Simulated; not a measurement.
# KCd4P3, HSE06: a self-consistent calculation at fixed positions

Program: an electronic-structure code (development build), plane waves with its own PAW datasets. The cell is strained, with displaced atoms. It was generated, and needn't be a real material.

## Input

Lengths are in Å, energies in eV and positions fractional. Keys for the starting density, mixing and convergence are left out.

```yaml
crystal:
  lattice:
    - [4.349082, -0.003457, -0.001142]
    - [-2.177535, 3.743282, 0.019035]
    - [-2.178632, 1.306671, 11.74356]
  atoms:
    - { symbol: K, position: [0.448265, 0.473774, 0.504402] }
    - { symbol: Cd, position: [0.07994, 0.885057, 0.313512] }
    - { symbol: Cd, position: [0.881875, 0.105552, 0.714461] }
    - { symbol: Cd, position: [0.201191, 0.604436, 0.917423] }
    - { symbol: Cd, position: [0.756601, 0.367699, 0.095709] }
    - { symbol: P, position: [0.145036, 0.636212, 0.683618] }
    - { symbol: P, position: [0.764248, 0.251694, 0.334064] }
    - { symbol: P, position: [0.961962, 0.914519, 0.007885] }
kpoints:
  mp_grid: { grid: [3, 3, 1], shift: [0, 0, 0] }
magnetization:
  spin_polarized: false
scf:
  occupations: { method: fermi_dirac }
hamiltonian:
  pseudopotentials: { kind: paw }
  xc: hse06
basis:
  ecutwfc: 420
```

## Result

The hybrid ran on the mesh above. Its free energy and density were then corrected to a 5×5×2 mesh, by adding the change that a PBE run showed between the two meshes.

- Free energy: -36838.0743 eV per cell, -4604.7593 eV per atom (its zero depends on the PAW datasets)
- Valence electrons: 104
- k-points at the start of the run: 5
- Spin: not polarised

Electrons near each atom are the smooth valence density's integral over a sphere (radii in Å: K 1.40, Cd 1.40, P 1.39). The spheres may overlap, only waves up to 11 Å⁻¹ are summed, and the values aren't ionic charges.

| Atom | Electrons |
|---|---|
| K 1 | 7.91 |
| Cd 2 | 18.87 |
| Cd 3 | 19.12 |
| Cd 4 | 18.71 |
| Cd 5 | 18.87 |
| P 6 | 5.16 |
| P 7 | 4.60 |
| P 8 | 4.73 |

Long-wave Fourier components of the smooth valence density, as its integral over the cell times exp(-iG·r), in electrons:

| h k l | d, Å | Re | Im |
|---|---|---|---|
| 0 0 1 | 11.736 | 12.8 | -0.05 |
| 0 0 2 | 5.868 | -6.37 | 3.47 |
| 0 0 3 | 3.912 | 23.1 | -6.94 |
| 1 -1 -1 | 3.744 | 13.8 | 1.80 |
| 1 0 0 | 3.738 | 28.6 | 2.90 |
| 0 1 0 | 3.717 | -4.38 | -1.44 |
| 1 -1 0 | 3.676 | -13.2 | 0.09 |
| 1 0 -1 | 3.671 | 0.95 | 0.97 |
| 0 1 1 | 3.667 | -13.6 | -1.04 |
| 1 -1 -2 | 3.467 | -5.10 | -4.30 |
| 1 0 1 | 3.462 | 6.91 | 3.86 |
| 0 1 -1 | 3.431 | -20.2 | 0.54 |
| 0 1 2 | 3.318 | -54.0 | 5.48 |
| 1 -1 1 | 3.311 | -58.3 | -1.97 |

This state isn't known to be the ground state.
